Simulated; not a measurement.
# O4Na2Mn2, r2SCAN: a self-consistent calculation at fixed positions

Program: an electronic-structure code (development build), plane waves with its own PAW datasets. The cell is a slab in vacuum. It was generated, and needn't be a real material.

## Input

Lengths are in Å, energies in eV and positions fractional. Keys for the starting density, mixing and convergence are left out.

```yaml
crystal:
  lattice:
    - [2.851374, 0.0, 0.0]
    - [0.008549, -4.740928, 0.0]
    - [0.0, 0.0, 21.68755901]
  atoms:
    - { symbol: O, position: [0.266962, 0.766992, 0.40466012] }
    - { symbol: O, position: [0.675153, 0.241035, 0.60048355] }
    - { symbol: Na, position: [0.222765, 0.225796, 0.39192977] }
    - { symbol: Na, position: [0.766809, 0.729544, 0.60807023] }
    - { symbol: O, position: [0.277411, 0.797315, 0.52566691] }
    - { symbol: O, position: [0.756436, 0.24773, 0.48200736] }
    - { symbol: Mn, position: [0.257397, 0.228495, 0.5351966] }
    - { symbol: Mn, position: [0.755986, 0.747611, 0.46558996] }
kpoints:
  mp_grid: { grid: [6, 4, 1], shift: [0.0, 0.5, 0.0] }
magnetization:
  spin_polarized: false
scf:
  occupations: { method: fermi_dirac }
  lower_state_search: "off"
hamiltonian:
  pseudopotentials: { kind: paw }
  xc: r2scan
efield:
  axis: 3
  dipole_correction: true
  amplitude: -0.056
basis:
  ecutwfc: 500
```

## Result

- Free energy: -13058.1940 eV per cell, -1632.2743 eV per atom (its zero depends on the PAW datasets)
- Energy extrapolated to zero smearing: -13058.0145 eV per cell
- Valence electrons: 72
- k-points at the start of the run: 12
- Spin: not polarised

Electrons near each atom are the smooth valence density's integral over a sphere (radii in Å: O 0.95, Na 1.40, Mn 1.40). The spheres may overlap, only waves up to 11 Å⁻¹ are summed, and the values aren't ionic charges.

| Atom | Electrons |
|---|---|
| O 1 | 5.66 |
| O 2 | 5.63 |
| Na 3 | 8.38 |
| Na 4 | 8.40 |
| O 5 | 5.73 |
| O 6 | 5.77 |
| Mn 7 | 15.53 |
| Mn 8 | 15.07 |

Long-wave Fourier components of the smooth valence density, as the integral over the cell of the density times exp(-iG·r), in electrons:

| h k l | d, Å | Re | Im |
|---|---|---|---|
| 0 0 1 | 21.688 | -64.5 | 0.53 |
| 0 0 2 | 10.844 | 45.3 | -0.82 |
| 0 0 3 | 7.229 | -21.9 | 0.77 |
| 0 0 4 | 5.422 | 2.92 | -0.50 |
| 0 1 0 | 4.741 | 4.27 | -0.06 |
| 0 1 1 | 4.632 | -2.94 | -0.83 |
| 0 1 -1 | 4.632 | -5.01 | 0.80 |
| 0 1 2 | 4.344 | -0.11 | 1.18 |
| 0 1 -2 | 4.344 | 6.52 | -0.86 |
| 0 0 5 | 4.338 | 6.08 | 0.25 |
| 0 1 3 | 3.965 | 5.12 | -0.51 |
| 0 1 -3 | 3.965 | -9.54 | 0.12 |
| 0 0 6 | 3.615 | -4.70 | -0.24 |
| 0 1 4 | 3.569 | -11.1 | -1.18 |

This state isn't known to be the ground state. Spin polarisation was switched off, and a magnetic state may lie much lower.
